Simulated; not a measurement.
# Cl10Ga3ORe2, r2SCAN: a self-consistent calculation at fixed positions

Program: an electronic-structure code (development build), plane waves with its own PAW datasets. The cell is a known structure type with other elements put in, at an estimated volume. It was generated, and needn't be a real material.

## Input

Lengths are in Å, energies in eV and positions fractional. Keys for the starting density, mixing and convergence are left out.

```yaml
crystal:
  lattice:
    - [0.0, 6.783369, 0.0]
    - [6.783369, 0.0, 0.0]
    - [3.391684, 3.391684, -8.033057]
  atoms:
    - { symbol: Cl, position: [0.24049, 0.24049, 0.51902] }
    - { symbol: Cl, position: [0.75951, 0.75951, 0.48098] }
    - { symbol: Ga, position: [0.5, 0.5, 0.0] }
    - { symbol: O, position: [0.0, 0.0, 0.0] }
    - { symbol: Ga, position: [0.75, 0.25, 0.5] }
    - { symbol: Ga, position: [0.25, 0.75, 0.5] }
    - { symbol: Cl, position: [0.33496, 0.33496, 0.77906] }
    - { symbol: Cl, position: [0.33496, 0.88598, 0.77906] }
    - { symbol: Cl, position: [0.88598, 0.88598, 0.77906] }
    - { symbol: Cl, position: [0.88598, 0.33496, 0.77906] }
    - { symbol: Cl, position: [0.66504, 0.11402, 0.22094] }
    - { symbol: Cl, position: [0.66504, 0.66504, 0.22094] }
    - { symbol: Cl, position: [0.11402, 0.66504, 0.22094] }
    - { symbol: Cl, position: [0.11402, 0.11402, 0.22094] }
    - { symbol: Re, position: [0.1046, 0.1046, 0.7908] }
    - { symbol: Re, position: [0.8954, 0.8954, 0.2092] }
kpoints:
  mp_grid: { grid: [3, 3, 3], shift: [0.0, 0.0, 0.5] }
magnetization:
  spin_polarized: false
scf:
  occupations: { method: fermi_dirac, width: 0.0273 }
  lower_state_search: "off"
hamiltonian:
  pseudopotentials: { kind: paw }
  xc: r2scan
basis:
  ecutwfc: 500
```

## Result

- Free energy: -44542.2024 eV per cell, -2783.8876 eV per atom (its zero depends on the PAW datasets)
- Energy extrapolated to zero smearing: -44542.1910 eV per cell
- Valence electrons: 145
- k-points at the start of the run: 6
- Spin: not polarised

Electrons near each atom are the smooth valence density's integral over a sphere (radii in Å: Cl 1.28, Ga 1.40, O 0.95, Re 1.40). The spheres may overlap, only waves up to 11 Å⁻¹ are summed, and the values aren't ionic charges.

| Atom | Electrons |
|---|---|
| Cl 1 | 6.43 |
| Cl 2 | 6.43 |
| Ga 3 | 11.40 |
| O 4 | 6.20 |
| Ga 5 | 11.40 |
| Ga 6 | 11.40 |
| Cl 7 | 6.43 |
| Cl 8 | 6.43 |
| Cl 9 | 6.43 |
| Cl 10 | 6.43 |
| Cl 11 | 6.43 |
| Cl 12 | 6.43 |
| Cl 13 | 6.43 |
| Cl 14 | 6.43 |
| Re 15 | 15.35 |
| Re 16 | 15.35 |

Long-wave Fourier components of the smooth valence density, as its integral over the cell times exp(-iG·r), in electrons:

| h k l | d, Å | Re | Im |
|---|---|---|---|
| 0 0 1 | 8.033 | -2.93 | 0.00 |
| 0 1 1 | 6.249 | 20.7 | 0.00 |
| 1 0 1 | 6.249 | 20.7 | 0.00 |
| 0 1 0 | 6.249 | 20.7 | 0.00 |
| 1 0 0 | 6.249 | 20.7 | 0.00 |
| 1 1 1 | 4.797 | 29.1 | 0.00 |
| 1 -1 0 | 4.797 | 29.1 | 0.00 |
| 0 1 2 | 4.203 | -18.4 | 0.00 |
| 1 0 2 | 4.203 | -18.4 | 0.00 |
| 0 1 -1 | 4.203 | -18.4 | 0.00 |
| 1 0 -1 | 4.203 | -18.4 | 0.00 |
| 1 1 0 | 4.118 | 31.7 | 0.00 |
| 1 1 2 | 4.118 | 31.7 | 0.00 |
| 1 -1 1 | 4.118 | 31.7 | 0.00 |

This state isn't known to be the ground state.
